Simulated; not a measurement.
# Ni2O6Y2, r2SCAN: a self-consistent calculation at fixed positions

Program: an electronic-structure code (development build), plane waves with its own PAW datasets. The cell is a known structure type with other elements put in, at an estimated volume. It was generated, and needn't be a real material.

## Input

Lengths are in Å, energies in eV and positions fractional. Keys for the starting density, mixing and convergence are left out.

```yaml
crystal:
  lattice:
    - [3.969814, 0.0, 0.0]
    - [0.0, 3.969814, 0.0]
    - [0.0, 0.0, 7.939628]
  atoms:
    - { symbol: Ni, position: [0.0, 0.0, 0.0], spin: 0.8 }
    - { symbol: Ni, position: [0.0, 0.0, 0.5], spin: -0.8 }
    - { symbol: O, position: [0.5, 0.0, 0.0], spin: 0.6 }
    - { symbol: O, position: [0.5, 0.0, 0.5], spin: 0.6 }
    - { symbol: O, position: [0.0, 0.5, 0.0], spin: 0.6 }
    - { symbol: O, position: [0.0, 0.5, 0.5], spin: 0.6 }
    - { symbol: O, position: [0.0, 0.0, 0.25], spin: 0.6 }
    - { symbol: O, position: [0.0, 0.0, 0.75], spin: 0.6 }
    - { symbol: "Y", position: [0.5, 0.5, 0.25], spin: 0.6 }
    - { symbol: "Y", position: [0.5, 0.5, 0.75], spin: 0.6 }
kpoints:
  mp_grid: { grid: [5, 5, 3], shift: [0.5, 0.5, 0.0] }
magnetization:
  spin_polarized: true
scf:
  occupations: { method: fermi_dirac, width: 0.0191 }
hamiltonian:
  pseudopotentials: { kind: paw }
  xc: r2scan
basis:
  ecutwfc: 500
```

## Result

- Free energy: -22826.9405 eV per cell, -2282.6940 eV per atom (its zero depends on the PAW datasets)
- Valence electrons: 94
- Spin: collinear
- Total spin moment of the cell: about -2.0 μB

Electrons near each atom are the smooth valence density's integral over a sphere (radii in Å: Ni 1.38, O 0.95, Y 1.40). The spheres may overlap, only waves up to 11 Å⁻¹ are summed, and the values aren't ionic charges. The spin moments are the program's own, from other spheres that don't overlap.

| Atom | Electrons | Spin moment, μB |
|---|---|---|
| Ni 1 | 18.02 | -1.08 |
| Ni 2 | 18.02 | -1.08 |
| O 3 | 5.63 | 0.04 |
| O 4 | 5.63 | 0.04 |
| O 5 | 5.63 | 0.04 |
| O 6 | 5.63 | 0.04 |
| O 7 | 5.64 | 0.04 |
| O 8 | 5.64 | 0.04 |
| Y 9 | 8.42 | 0.00 |
| Y 10 | 8.42 | 0.00 |

Long-wave Fourier components of the smooth valence density, as the integral over the cell of the density times exp(-iG·r), in electrons:

| h k l | d, Å | Re | Im |
|---|---|---|---|
| 0 0 2 | 3.970 | 26.9 | 0.00 |
| 0 1 0 | 3.970 | 26.9 | 0.00 |
| 1 0 0 | 3.970 | 26.9 | 0.00 |
| 0 1 2 | 2.807 | 26.7 | 0.00 |
| 0 1 -2 | 2.807 | 26.7 | 0.00 |
| 1 0 2 | 2.807 | 26.7 | 0.00 |
| 1 0 -2 | 2.807 | 26.7 | 0.00 |
| 1 1 0 | 2.807 | 26.7 | 0.00 |
| 1 -1 0 | 2.807 | 26.7 | 0.00 |
| 1 1 2 | 2.292 | -5.59 | 0.00 |
| 1 1 -2 | 2.292 | -5.59 | 0.00 |
| 1 -1 2 | 2.292 | -5.59 | 0.00 |
| 1 -1 -2 | 2.292 | -5.59 | 0.00 |
| 0 0 4 | 1.985 | 44.0 | 0.00 |

This state isn't known to be the ground state.
